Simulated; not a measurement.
# Pt2Ge3, r2SCAN: a self-consistent calculation at fixed positions

Program: an electronic-structure code (development build), plane waves with its own PAW datasets. The cell is a crystal's, with a point defect. It was generated, and needn't be a real material.

## Input

Lengths are in Å, energies in eV and positions fractional. Keys for the starting density, mixing and convergence are left out.

```yaml
crystal:
  lattice:
    - [6.234339, 0.074636, 0.065328]
    - [0.069602, 5.999045, 0.015068]
    - [0.030719, 0.007598, 2.981275]
  atoms:
    - { symbol: Pt, position: [0.991343, 0.035596, 0.994721] }
    - { symbol: Pt, position: [0.511531, 0.460762, 0.476015] }
    - { symbol: Ge, position: [0.377416, 0.820608, 0.067359] }
    - { symbol: Ge, position: [0.102516, 0.33149, 0.492375] }
    - { symbol: Ge, position: [0.904392, 0.668736, 0.484895] }
kpoints:
  mp_grid: { grid: [3, 3, 6], shift: [0.5, 0.5, 0.5] }
magnetization:
  spin_polarized: false
scf:
  occupations: { method: fermi_dirac }
  lower_state_search: "off"
hamiltonian:
  pseudopotentials: { kind: paw }
  xc: r2scan
basis:
  ecutwfc: 500
```

## Result

- Free energy: -37981.2314 eV per cell, -7596.2463 eV per atom (its zero depends on the PAW datasets)
- Energy extrapolated to zero smearing: -37981.1938 eV per cell
- Valence electrons: 78
- k-points at the start of the run: 27
- Spin: not polarised

Electrons near each atom are the smooth valence density's integral over a sphere (radii in Å: Pt 1.40, Ge 1.40). The spheres may overlap, only waves up to 11 Å⁻¹ are summed, and the values aren't ionic charges.

| Atom | Electrons |
|---|---|
| Pt 1 | 17.04 |
| Pt 2 | 16.81 |
| Ge 3 | 12.59 |
| Ge 4 | 13.16 |
| Ge 5 | 12.89 |

Long-wave Fourier components of the smooth valence density, as its integral over the cell times exp(-iG·r), in electrons:

| h k l | d, Å | Re | Im |
|---|---|---|---|
| 1 0 0 | 6.232 | 11.4 | -7.16 |
| 0 1 0 | 5.998 | -6.81 | 3.88 |
| 1 1 0 | 4.373 | 10.6 | -10.3 |
| 1 -1 0 | 4.272 | 18.5 | 3.37 |
| 2 0 0 | 3.116 | 28.9 | 9.14 |
| 0 2 0 | 2.999 | 3.42 | 7.79 |
| 0 0 1 | 2.981 | -10.4 | -6.57 |
| 2 1 0 | 2.792 | -26.4 | 2.77 |
| 2 -1 0 | 2.739 | 20.7 | 9.97 |
| 1 2 0 | 2.727 | 10.5 | -8.90 |
| 1 0 1 | 2.711 | -3.37 | -2.15 |
| 1 -2 0 | 2.678 | -17.1 | 18.9 |
| 0 1 1 | 2.674 | 34.4 | 8.26 |
| 1 0 -1 | 2.668 | 0.96 | -8.86 |

This state isn't known to be the ground state.
